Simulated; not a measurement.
# Pt2Hg7Zn, a composed functional: a self-consistent calculation at fixed positions

Program: an electronic-structure code (development build), plane waves with its own PAW datasets. The cell is a crystal's, with a point defect. It was generated, and needn't be a real material.

## Input

Lengths are in Å, energies in eV and positions fractional. Keys for the starting density, mixing and convergence are left out.

```yaml
crystal:
  lattice:
    - [-6.06748, 0.020094, 6.143407]
    - [3.030995, -3.03399, 3.058912]
    - [3.040333, 3.07276, 3.088343]
  atoms:
    - { symbol: Pt, position: [0.014847, 0.027688, 0.00643] }
    - { symbol: Pt, position: [0.491046, 0.516289, 0.493902] }
    - { symbol: Hg, position: [0.994981, 0.974324, 0.536289] }
    - { symbol: Hg, position: [0.514011, 0.474859, 0.98617] }
    - { symbol: Hg, position: [0.24165, 0.723421, 0.249093] }
    - { symbol: Hg, position: [0.764018, 0.261429, 0.760567] }
    - { symbol: Hg, position: [0.250039, 0.265574, 0.766233] }
    - { symbol: Zn, position: [0.782191, 0.73192, 0.195725] }
    - { symbol: Hg, position: [0.003849, 0.495149, 0.996145] }
    - { symbol: Hg, position: [0.485848, 0.983998, 0.516182] }
kpoints:
  mp_grid: { grid: [2, 4, 4], shift: [0.0, 0.0, 0.0] }
magnetization:
  spin_polarized: false
scf:
  occupations: { method: gaussian, width: 0.1378 }
  lower_state_search: "off"
hamiltonian:
  pseudopotentials: { kind: paw }
  xc:
    exchange: { pbe: { weight: 1.0, kappa: 1.286, mu: 0.1306 } }
    correlation: { pbe: { weight: 1.0, beta: 0.0587 } }
basis:
  ecutwfc: 420
```

## Result

- Free energy: -123780.4747 eV per cell, -12378.0475 eV per atom (its zero depends on the PAW datasets)
- Energy extrapolated to zero smearing: -123780.4559 eV per cell
- Valence electrons: 188
- k-points at the start of the run: 20
- Spin: not polarised

Electrons near each atom are the smooth valence density's integral over a sphere (radii in Å: Pt 1.40, Hg 1.40, Zn 1.40). The spheres may overlap, only waves up to 11 Å⁻¹ are summed, and the values aren't ionic charges.

| Atom | Electrons |
|---|---|
| Pt 1 | 17.37 |
| Pt 2 | 17.17 |
| Hg 3 | 18.66 |
| Hg 4 | 18.68 |
| Hg 5 | 18.73 |
| Hg 6 | 18.65 |
| Hg 7 | 18.78 |
| Zn 8 | 11.09 |
| Hg 9 | 18.82 |
| Hg 10 | 18.68 |

Long-wave Fourier components of the smooth valence density, as its integral over the cell times exp(-iG·r), in electrons:

| h k l | d, Å | Re | Im |
|---|---|---|---|
| 1 0 0 | 8.634 | 4.96 | -10.1 |
| 0 0 1 | 5.008 | 6.74 | 12.9 |
| 0 1 0 | 4.966 | -6.95 | -6.30 |
| 1 0 1 | 4.353 | 22.4 | 3.61 |
| 0 1 1 | 4.319 | 20.7 | -5.72 |
| 2 0 0 | 4.317 | 34.1 | 4.22 |
| 1 0 -1 | 4.311 | 35.7 | 4.32 |
| 1 1 0 | 4.311 | 32.8 | 0.03 |
| 1 -1 0 | 4.298 | 20.9 | -0.96 |
| 1 1 1 | 3.882 | 0.50 | -5.62 |
| 1 -1 -1 | 3.844 | 5.42 | -10.7 |
| 2 0 1 | 3.288 | -5.52 | -8.95 |
| 2 1 0 | 3.263 | 4.08 | 7.85 |
| 2 -1 0 | 3.252 | 6.07 | -3.11 |

This state isn't known to be the ground state.
